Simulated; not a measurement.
# Ti2Cl2O2, PBE +U: a self-consistent calculation at fixed positions

Program: an electronic-structure code (development build), plane waves with its own PAW datasets. The cell is strained, with displaced atoms. It was generated, and needn't be a real material.

## Input

Lengths are in Å, energies in eV and positions fractional. Keys for the starting density, mixing and convergence are left out.

```yaml
crystal:
  lattice:
    - [3.898465, 0.029231, 0.046425]
    - [0.026069, 3.434344, -0.025714]
    - [0.098363, -0.061091, 8.485443]
  atoms:
    - { symbol: Ti, position: [0.999748, 0.469783, 0.114864] }
    - { symbol: Ti, position: [0.514782, 0.96562, 0.87851] }
    - { symbol: Cl, position: [0.978915, 0.003423, 0.296555] }
    - { symbol: Cl, position: [0.426839, 0.495431, 0.708951] }
    - { symbol: O, position: [0.964312, 0.986713, 0.946745] }
    - { symbol: O, position: [0.487613, 0.542867, 0.053872] }
kpoints:
  mp_grid: { grid: [5, 5, 2], shift: [0.0, 0.0, 0.5] }
magnetization:
  spin_polarized: true
scf:
  occupations: { method: fermi_dirac, width: 0.0369 }
hamiltonian:
  pseudopotentials: { kind: paw }
  xc: pbe
  hubbard:
    projectors: all-electron-ortho-atomic
    sites: [{ species: Ti, l: d, u_eff: 4.03 }]
basis:
  ecutwfc: 420
```

## Result

- Free energy: -8296.1560 eV per cell, -1382.6927 eV per atom (its zero depends on the PAW datasets)
- Energy extrapolated to zero smearing: -8296.1560 eV per cell
- Valence electrons: 50
- k-points at the start of the run: 25
- Spin: collinear
- Total spin moment of the cell: about 2.0 μB

Electrons near each atom are the smooth valence density's integral over a sphere (radii in Å: Ti 1.40, Cl 1.28, O 0.95). The spheres may overlap, only waves up to 11 Å⁻¹ are summed, and the values aren't ionic charges. The spin moments are the program's own, from other spheres that don't overlap.

| Atom | Electrons | Spin moment, μB |
|---|---|---|
| Ti 1 | 11.17 | 0.70 |
| Ti 2 | 11.40 | 0.65 |
| Cl 3 | 6.37 | 0.00 |
| Cl 4 | 6.40 | 0.00 |
| O 5 | 5.77 | -0.02 |
| O 6 | 5.75 | -0.02 |

Long-wave Fourier components of the smooth valence density, as its integral over the cell times exp(-iG·r), in electrons:

| h k l | d, Å | Re | Im |
|---|---|---|---|
| 0 0 1 | 8.483 | 23.7 | 0.36 |
| 0 0 2 | 4.242 | 1.32 | 0.35 |
| 1 0 0 | 3.897 | 0.34 | 0.10 |
| 1 0 1 | 3.574 | 1.30 | -14.1 |
| 1 0 -1 | 3.510 | -1.45 | 16.9 |
| 0 1 0 | 3.434 | 0.14 | 1.73 |
| 0 1 -1 | 3.200 | 1.55 | -3.80 |
| 0 1 1 | 3.167 | -1.93 | 7.24 |
| 1 0 2 | 2.904 | -2.04 | -3.82 |
| 1 0 -2 | 2.837 | 2.72 | 6.72 |
| 0 0 3 | 2.828 | 0.89 | -0.77 |
| 0 1 -2 | 2.689 | 1.82 | -19.8 |
| 0 1 2 | 2.650 | -2.41 | 21.8 |
| 1 1 0 | 2.596 | 0.47 | 0.03 |

This state isn't known to be the ground state.
